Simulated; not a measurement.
# NW, PBE: a self-consistent calculation at fixed positions

Program: an electronic-structure code (development build), plane waves with its own PAW datasets. The cell matches entry 1539264 of the Crystallography Open Database, at 1.045 times its volume per atom.

## Input

Lengths are in Å, energies in eV and positions fractional. Keys for the starting density, mixing and convergence are left out.

```yaml
crystal:
  lattice:
    - [1.466441, 2.539948, 0.0]
    - [-1.466441, 2.539948, 0.0]
    - [0.0, 0.0, 2.871993]
  atoms:
    - { symbol: "N", position: [0.0, 0.0, 0.0] }
    - { symbol: W, position: [0.3333, 0.3334, 0.5] }
kpoints:
  mp_grid: { grid: [7, 7, 6], shift: [0.0, 0.0, 0.0] }
magnetization:
  spin_polarized: false
scf:
  occupations: { method: fermi_dirac }
  lower_state_search: "off"
hamiltonian:
  pseudopotentials: { kind: paw }
  xc: pbe
basis:
  ecutwfc: 420
```

## Result

- Free energy: -10768.9406 eV per cell, -5384.4703 eV per atom (its zero depends on the PAW datasets)
- Energy extrapolated to zero smearing: -10768.9177 eV per cell
- Valence electrons: 19
- k-points at the start of the run: 64
- Spin: not polarised

Electrons near each atom are the smooth valence density's integral over a sphere (radii in Å: N 1.02, W 1.40). The spheres may overlap, only waves up to 11 Å⁻¹ are summed, and the values aren't ionic charges.

| Atom | Electrons |
|---|---|
| N 1 | 5.00 |
| W 2 | 12.77 |

Long-wave Fourier components of the smooth valence density, as its integral over the cell times exp(-iG·r), in electrons:

| h k l | d, Å | Re | Im |
|---|---|---|---|
| 0 0 1 | 2.872 | -3.82 | 0.00 |
| 0 1 0 | 2.540 | -0.10 | -5.05 |
| 1 0 0 | 2.540 | -0.10 | -5.05 |
| 1 1 0 | 2.540 | -0.10 | 5.05 |
| 0 1 1 | 1.903 | 3.65 | 3.02 |
| 0 1 -1 | 1.903 | 3.65 | 3.02 |
| 1 0 1 | 1.903 | 3.65 | 3.02 |
| 1 0 -1 | 1.903 | 3.65 | 3.02 |
| 1 1 1 | 1.903 | 3.65 | -3.02 |
| 1 1 -1 | 1.903 | 3.65 | -3.02 |
| 1 -1 0 | 1.466 | 2.64 | 0.00 |
| 1 2 0 | 1.466 | 2.64 | 0.00 |
| 2 1 0 | 1.466 | 2.64 | 0.00 |
| 0 0 2 | 1.436 | 2.58 | 0.00 |

This state isn't known to be the ground state.
